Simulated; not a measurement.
# H16Se8, r2SCAN: a self-consistent calculation at fixed positions

Program: an electronic-structure code (development build), plane waves with its own PAW datasets. The cell is disordered. It was generated, and needn't be a real material.

## Input

Lengths are in Å, energies in eV and positions fractional. Keys for the starting density, mixing and convergence are left out.

```yaml
crystal:
  lattice:
    - [6.689341, -1.007569, -0.903666]
    - [-0.300075, 8.100268, 0.595166]
    - [-0.865291, 0.064685, 8.211445]
  atoms:
    - { symbol: H, position: [0.790384, 0.859207, 0.874206] }
    - { symbol: H, position: [0.796663, 0.655548, 0.733247] }
    - { symbol: H, position: [0.89673, 0.343749, 0.333771] }
    - { symbol: H, position: [0.406028, 0.921782, 0.82628] }
    - { symbol: H, position: [0.225651, 0.065643, 0.710846] }
    - { symbol: H, position: [0.384918, 0.387779, 0.343925] }
    - { symbol: H, position: [0.827627, 0.789794, 0.535504] }
    - { symbol: H, position: [0.728812, 0.077038, 0.933218] }
    - { symbol: H, position: [0.536555, 0.847121, 0.670415] }
    - { symbol: H, position: [0.614838, 0.240256, 0.255921] }
    - { symbol: H, position: [0.905006, 0.33593, 0.88526] }
    - { symbol: H, position: [0.675174, 0.427399, 0.474282] }
    - { symbol: H, position: [0.166979, 0.441377, 0.164444] }
    - { symbol: H, position: [0.489742, 0.577037, 0.49005] }
    - { symbol: H, position: [0.131685, 0.355272, 0.588289] }
    - { symbol: H, position: [0.574996, 0.667743, 0.833896] }
    - { symbol: Se, position: [0.105726, 0.649956, 0.432958] }
    - { symbol: Se, position: [0.838644, 0.110022, 0.643258] }
    - { symbol: Se, position: [0.184506, 0.614856, 0.868666] }
    - { symbol: Se, position: [0.203623, 0.159927, 0.011796] }
    - { symbol: Se, position: [0.346458, 0.058808, 0.426762] }
    - { symbol: Se, position: [0.633006, 0.567244, 0.158075] }
    - { symbol: Se, position: [0.515361, 0.346723, 0.747127] }
    - { symbol: Se, position: [0.824648, 0.984314, 0.252918] }
kpoints:
  mp_grid: { grid: [3, 3, 3], shift: [0.0, 0.5, 0.5] }
magnetization:
  spin_polarized: false
scf:
  occupations: { method: gaussian, width: 0.0391 }
  lower_state_search: "off"
hamiltonian:
  pseudopotentials: { kind: paw }
  xc: r2scan
basis:
  ecutwfc: 500
```

## Result

- Free energy: -44038.1000 eV per cell, -1834.9208 eV per atom (its zero depends on the PAW datasets)
- Energy extrapolated to zero smearing: -44038.0925 eV per cell
- Valence electrons: 144
- k-points at the start of the run: 14
- Spin: not polarised

Electrons near each atom are the smooth valence density's integral over a sphere (radii in Å: H 0.66, Se 1.40). The spheres may overlap, only waves up to 11 Å⁻¹ are summed, and the values aren't ionic charges.

| Atom | Electrons |
|---|---|
| H 1 | 0.38 |
| H 2 | 0.40 |
| H 3 | 0.38 |
| H 4 | 0.40 |
| H 5 | 0.39 |
| H 6 | 0.39 |
| H 7 | 0.41 |
| H 8 | 0.40 |
| H 9 | 0.40 |
| H 10 | 0.39 |
| H 11 | 0.39 |
| H 12 | 0.39 |
| H 13 | 0.40 |
| H 14 | 0.39 |
| H 15 | 0.39 |
| H 16 | 0.40 |
| Se 17 | 14.44 |
| Se 18 | 14.44 |
| Se 19 | 14.45 |
| Se 20 | 14.45 |
| Se 21 | 14.44 |
| Se 22 | 14.44 |
| Se 23 | 14.46 |
| Se 24 | 14.43 |

Long-wave Fourier components of the smooth valence density, as the integral over the cell of the density times exp(-iG·r), in electrons:

| h k l | d, Å | Re | Im |
|---|---|---|---|
| 0 0 1 | 8.018 | -5.34 | -0.65 |
| 0 1 0 | 7.968 | 4.33 | -10.7 |
| 1 0 0 | 6.526 | 1.63 | -7.81 |
| 0 1 1 | 5.771 | 0.36 | -13.1 |
| 1 0 -1 | 5.729 | -13.2 | -1.37 |
| 1 -1 0 | 5.559 | 10.4 | -5.54 |
| 0 1 -1 | 5.540 | -30.8 | 8.23 |
| 1 -1 -1 | 5.126 | 29.3 | 20.1 |
| 1 1 0 | 4.657 | 12.9 | 20.9 |
| 1 0 1 | 4.583 | 5.03 | -8.91 |
| 1 1 -1 | 4.289 | 13.4 | -31.0 |
| 1 -1 1 | 4.161 | 19.5 | -8.63 |
| 0 0 2 | 4.009 | -6.88 | 8.33 |
| 0 2 0 | 3.984 | 19.9 | -48.5 |

This state isn't known to be the ground state.
